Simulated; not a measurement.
# Br6B2, PBE: a self-consistent calculation at fixed positions

Program: an electronic-structure code (development build), plane waves with its own PAW datasets. The cell is a known structure type with other elements put in, at an estimated volume. It was generated, and needn't be a real material.

## Input

Lengths are in Å, energies in eV and positions fractional. Keys for the starting density, mixing and convergence are left out.

```yaml
crystal:
  lattice:
    - [3.233344, 5.576101, 0.0]
    - [3.233344, -5.576101, 0.0]
    - [2.320898, 0.0, -6.941274]
  atoms:
    - { symbol: Br, position: [0.7416, 0.7416, 0.7428] }
    - { symbol: Br, position: [0.2584, 0.2584, 0.2572] }
    - { symbol: Br, position: [0.42083, 0.10837, 0.7701] }
    - { symbol: Br, position: [0.89163, 0.57917, 0.2299] }
    - { symbol: Br, position: [0.57917, 0.89163, 0.2299] }
    - { symbol: Br, position: [0.10837, 0.42083, 0.7701] }
    - { symbol: B, position: [0.4523, 0.4523, 0.6622] }
    - { symbol: B, position: [0.5477, 0.5477, 0.3378] }
kpoints:
  mp_grid: { grid: [4, 4, 3], shift: [0.5, 0.5, 0.5] }
magnetization:
  spin_polarized: false
scf:
  occupations: { method: fermi_dirac }
  lower_state_search: "off"
hamiltonian:
  pseudopotentials: { kind: paw }
  xc: pbe
basis:
  ecutwfc: 420
```

## Result

- Free energy: -17011.6158 eV per cell, -2126.4520 eV per atom (its zero depends on the PAW datasets)
- Energy extrapolated to zero smearing: -17011.5225 eV per cell
- Valence electrons: 48
- k-points at the start of the run: 16
- Spin: not polarised

Electrons near each atom are the smooth valence density's integral over a sphere (radii in Å: Br 1.40, B 1.15). The spheres may overlap, only waves up to 11 Å⁻¹ are summed, and the values aren't ionic charges.

| Atom | Electrons |
|---|---|
| Br 1 | 5.98 |
| Br 2 | 5.98 |
| Br 3 | 5.99 |
| Br 4 | 5.99 |
| Br 5 | 5.99 |
| Br 6 | 5.99 |
| B 7 | 2.47 |
| B 8 | 2.47 |

Long-wave Fourier components of the smooth valence density, as its integral over the cell times exp(-iG·r), in electrons:

| h k l | d, Å | Re | Im |
|---|---|---|---|
| 0 0 1 | 6.941 | -0.21 | 0.00 |
| 1 -1 0 | 5.576 | 6.98 | 0.00 |
| 0 1 0 | 5.374 | -5.77 | 0.00 |
| 1 0 0 | 5.374 | -5.77 | 0.00 |
| 0 1 1 | 4.970 | 3.96 | 0.00 |
| 1 0 1 | 4.970 | 3.96 | 0.00 |
| 1 -1 1 | 4.347 | -3.08 | 0.00 |
| 1 -1 -1 | 4.347 | -3.08 | 0.00 |
| 1 0 -1 | 3.772 | -0.20 | 0.00 |
| 0 1 -1 | 3.772 | -0.20 | 0.00 |
| 0 0 2 | 3.471 | -22.1 | 0.00 |
| 0 1 2 | 3.374 | 4.14 | 0.00 |
| 1 0 2 | 3.374 | 4.14 | 0.00 |
| 1 1 1 | 3.206 | -5.28 | 0.00 |

This state isn't known to be the ground state.
